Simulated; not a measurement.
# YH2Hf2Ir4, r2SCAN: a self-consistent calculation at fixed positions

Program: an electronic-structure code (development build), plane waves with its own PAW datasets. The cell is a stack of two films. It was generated, and needn't be a real material.

## Input

Lengths are in Å, energies in eV and positions fractional. Keys for the starting density, mixing and convergence are left out.

```yaml
crystal:
  lattice:
    - [4.653008, -0.000335, -0.028115]
    - [-2.326214, -3.980231, 0.013398]
    - [-0.054958, 0.00149, 8.98172]
  atoms:
    - { symbol: "Y", position: [0.575861, 0.979368, 0.116981] }
    - { symbol: H, position: [0.919836, 0.675632, 0.169545] }
    - { symbol: H, position: [0.22922, 0.276586, 0.06019] }
    - { symbol: Hf, position: [0.470136, 0.677898, 0.43327] }
    - { symbol: Hf, position: [0.121338, 0.993706, 0.584055] }
    - { symbol: Ir, position: [0.162321, 0.495281, 0.836635], spin: 1.0 }
    - { symbol: Ir, position: [0.681872, 0.513349, 0.839465], spin: 1.0 }
    - { symbol: Ir, position: [0.654137, 0.002461, 0.84501], spin: 1.0 }
    - { symbol: Ir, position: [0.816523, 0.320259, 0.501276], spin: 1.0 }
kpoints:
  mp_grid: { grid: [5, 5, 2], shift: [0.0, 0.0, 0.0] }
magnetization:
  spin_polarized: true
scf:
  occupations: { method: fermi_dirac, width: 0.0326 }
hamiltonian:
  pseudopotentials: { kind: paw }
  xc: r2scan
basis:
  ecutwfc: 500
```

## Result

- Free energy: -83146.3645 eV per cell, -9238.4849 eV per atom (its zero depends on the PAW datasets)
- Energy extrapolated to zero smearing: -83146.3518 eV per cell
- Valence electrons: 133
- k-points at the start of the run: 26
- Spin: collinear
- Total spin moment of the cell: about 1.1 μB

Electrons near each atom are the smooth valence density's integral over a sphere (radii in Å: Y 1.40, H 0.66, Hf 1.40, Ir 1.40). The spheres may overlap, only waves up to 11 Å⁻¹ are summed, and the values aren't ionic charges. The spin moments are the program's own, from other spheres that don't overlap.

| Atom | Electrons | Spin moment, μB |
|---|---|---|
| Y 1 | 8.89 | 0.04 |
| H 2 | 0.56 | -0.02 |
| H 3 | 0.55 | -0.04 |
| Hf 4 | 24.03 | 0.31 |
| Hf 5 | 23.95 | 0.16 |
| Ir 6 | 16.72 | 0.03 |
| Ir 7 | 16.72 | 0.07 |
| Ir 8 | 16.98 | 0.06 |
| Ir 9 | 16.12 | -0.08 |

Long-wave Fourier components of the smooth valence density, as its integral over the cell times exp(-iG·r), in electrons:

| h k l | d, Å | Re | Im |
|---|---|---|---|
| 0 0 1 | 8.981 | -25.3 | 35.0 |
| 0 0 2 | 4.491 | 22.3 | 24.3 |
| 1 0 0 | 4.017 | -11.0 | 7.44 |
| 1 -1 0 | 4.017 | -5.25 | 18.1 |
| 0 1 0 | 3.980 | 0.03 | 9.02 |
| 1 0 -1 | 3.682 | -5.22 | -1.89 |
| 1 -1 -1 | 3.681 | -20.0 | 0.73 |
| 1 -1 1 | 3.653 | -2.91 | 4.94 |
| 1 0 1 | 3.653 | -7.60 | 25.2 |
| 0 1 -1 | 3.639 | -12.5 | -4.63 |
| 0 1 1 | 3.639 | 2.03 | -6.23 |
| 1 0 -2 | 3.010 | 13.5 | 21.7 |
| 1 -1 -2 | 3.009 | 29.5 | 11.3 |
| 0 0 3 | 2.994 | -47.9 | 0.29 |

This state isn't known to be the ground state.
